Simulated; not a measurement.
# Pb2Ag2Br2O2, a composed functional: a self-consistent calculation at fixed positions

Program: an electronic-structure code (development build), plane waves with its own PAW datasets. The cell is strained, with displaced atoms. It was generated, and needn't be a real material.

## Input

Lengths are in Å, energies in eV and positions fractional. Keys for the starting density, mixing and convergence are left out.

```yaml
crystal:
  lattice:
    - [4.02497, -0.051544, -0.098875]
    - [-0.051544, 4.014983, 0.019634]
    - [-0.274942, 0.054598, 10.870903]
  atoms:
    - { symbol: Pb, position: [0.297556, 0.229494, 0.922812] }
    - { symbol: Pb, position: [0.736546, 0.790417, 0.095829] }
    - { symbol: Ag, position: [0.228072, 0.295789, 0.33942] }
    - { symbol: Ag, position: [0.808071, 0.726796, 0.679469] }
    - { symbol: Br, position: [0.23852, 0.188679, 0.597566] }
    - { symbol: Br, position: [0.706929, 0.776662, 0.386871] }
    - { symbol: O, position: [0.689218, 0.281787, 0.984718] }
    - { symbol: O, position: [0.309302, 0.752984, 0.013206] }
kpoints:
  mp_grid: { grid: [5, 5, 2], shift: [0.0, 0.5, 0.0] }
magnetization:
  spin_polarized: false
scf:
  occupations: { method: fermi_dirac }
  lower_state_search: "off"
hamiltonian:
  pseudopotentials: { kind: paw }
  xc: { exchange: { pbe: 0.52, slater: 0.48 }, correlation: lda }
basis:
  ecutwfc: 420
```

## Result

- Free energy: -45378.7767 eV per cell, -5672.3471 eV per atom (its zero depends on the PAW datasets)
- Energy extrapolated to zero smearing: -45378.7695 eV per cell
- Valence electrons: 92
- k-points at the start of the run: 26
- Spin: not polarised

Electrons near each atom are the smooth valence density's integral over a sphere (radii in Å: Pb 1.40, Ag 1.40, Br 1.40, O 0.95). The spheres may overlap, only waves up to 11 Å⁻¹ are summed, and the values aren't ionic charges.

| Atom | Electrons |
|---|---|
| Pb 1 | 12.96 |
| Pb 2 | 12.34 |
| Ag 3 | 17.87 |
| Ag 4 | 17.81 |
| Br 5 | 6.07 |
| Br 6 | 6.08 |
| O 7 | 5.99 |
| O 8 | 5.84 |

Long-wave Fourier components of the smooth valence density, as its integral over the cell times exp(-iG·r), in electrons:

| h k l | d, Å | Re | Im |
|---|---|---|---|
| 0 0 1 | 10.861 | 6.28 | -0.67 |
| 0 0 2 | 5.430 | 6.23 | 1.34 |
| 1 0 0 | 4.020 | -0.61 | -0.67 |
| 0 1 0 | 4.014 | -1.37 | 0.58 |
| 1 0 -1 | 3.833 | 1.70 | -1.15 |
| 0 1 1 | 3.776 | -6.27 | 1.82 |
| 0 1 -1 | 3.754 | 13.0 | -0.48 |
| 1 0 1 | 3.711 | -20.1 | 4.92 |
| 0 0 3 | 3.620 | 39.3 | -4.11 |
| 1 0 -2 | 3.311 | -37.1 | 0.18 |
| 0 1 2 | 3.242 | 35.2 | -8.76 |
| 0 1 -2 | 3.214 | -27.5 | -1.18 |
| 1 0 2 | 3.157 | 18.6 | -8.55 |
| 1 -1 0 | 2.877 | 32.3 | -2.08 |

This state isn't known to be the ground state.
